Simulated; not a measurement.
# EuBi2Ru2, r2SCAN: a self-consistent calculation at fixed positions

Program: an electronic-structure code (development build), plane waves with its own PAW datasets. The cell is a known structure type with other elements put in, then strained and with its atoms displaced. It was generated, and needn't be a real material.

## Input

Lengths are in Å, energies in eV and positions fractional. Keys for the starting density, mixing and convergence are left out.

```yaml
crystal:
  lattice:
    - [4.562126, 0.003941, 0.014029]
    - [-2.27765, 4.06531, 0.000707]
    - [0.023041, 0.014643, 7.422933]
  atoms:
    - { symbol: Eu, position: [0.018042, 0.994476, 0.008321] }
    - { symbol: Bi, position: [0.67134, 0.352772, 0.258122] }
    - { symbol: Bi, position: [0.307085, 0.63488, 0.740544] }
    - { symbol: Ru, position: [0.696089, 0.362535, 0.639241] }
    - { symbol: Ru, position: [0.311898, 0.666504, 0.369081] }
kpoints:
  mp_grid: { grid: [5, 5, 3], shift: [0.5, 0.5, 0.5] }
magnetization:
  spin_polarized: false
scf:
  occupations: { method: fermi_dirac }
  lower_state_search: standard
hamiltonian:
  pseudopotentials: { kind: paw }
  xc: r2scan
basis:
  ecutwfc: 500
```

## Result

- Free energy: -45375.0648 eV per cell, -9075.0130 eV per atom (its zero depends on the PAW datasets)
- Energy extrapolated to zero smearing: -45374.9304 eV per cell
- Valence electrons: 79
- k-points at the start of the run: 38
- Spin: not polarised

Electrons near each atom are the smooth valence density's integral over a sphere (radii in Å: Eu 1.40, Bi 1.40, Ru 1.40). The spheres may overlap, only waves up to 11 Å⁻¹ are summed, and the values aren't ionic charges.

| Atom | Electrons |
|---|---|
| Eu 1 | 14.66 |
| Bi 2 | 13.01 |
| Bi 3 | 13.05 |
| Ru 4 | 14.95 |
| Ru 5 | 14.91 |

Long-wave Fourier components of the smooth valence density, as its integral over the cell times exp(-iG·r), in electrons:

| h k l | d, Å | Re | Im |
|---|---|---|---|
| 0 0 1 | 7.423 | -5.82 | -0.29 |
| 0 1 0 | 4.067 | -14.9 | 1.19 |
| 1 0 0 | 3.982 | -5.09 | -1.69 |
| 1 -1 0 | 3.976 | -10.6 | -2.91 |
| 0 0 2 | 3.711 | -10.9 | -1.20 |
| 0 1 1 | 3.573 | 19.1 | -3.38 |
| 0 1 -1 | 3.561 | 20.8 | 1.80 |
| 1 0 1 | 3.520 | 17.4 | -0.05 |
| 1 -1 1 | 3.510 | 16.3 | -1.84 |
| 1 -1 -1 | 3.500 | 22.0 | -1.15 |
| 1 0 -1 | 3.498 | 15.1 | -1.68 |
| 0 1 2 | 2.747 | 6.21 | 1.71 |
| 0 1 -2 | 2.736 | 32.0 | 0.83 |
| 1 0 2 | 2.725 | 30.0 | -2.88 |

This state isn't known to be the ground state.
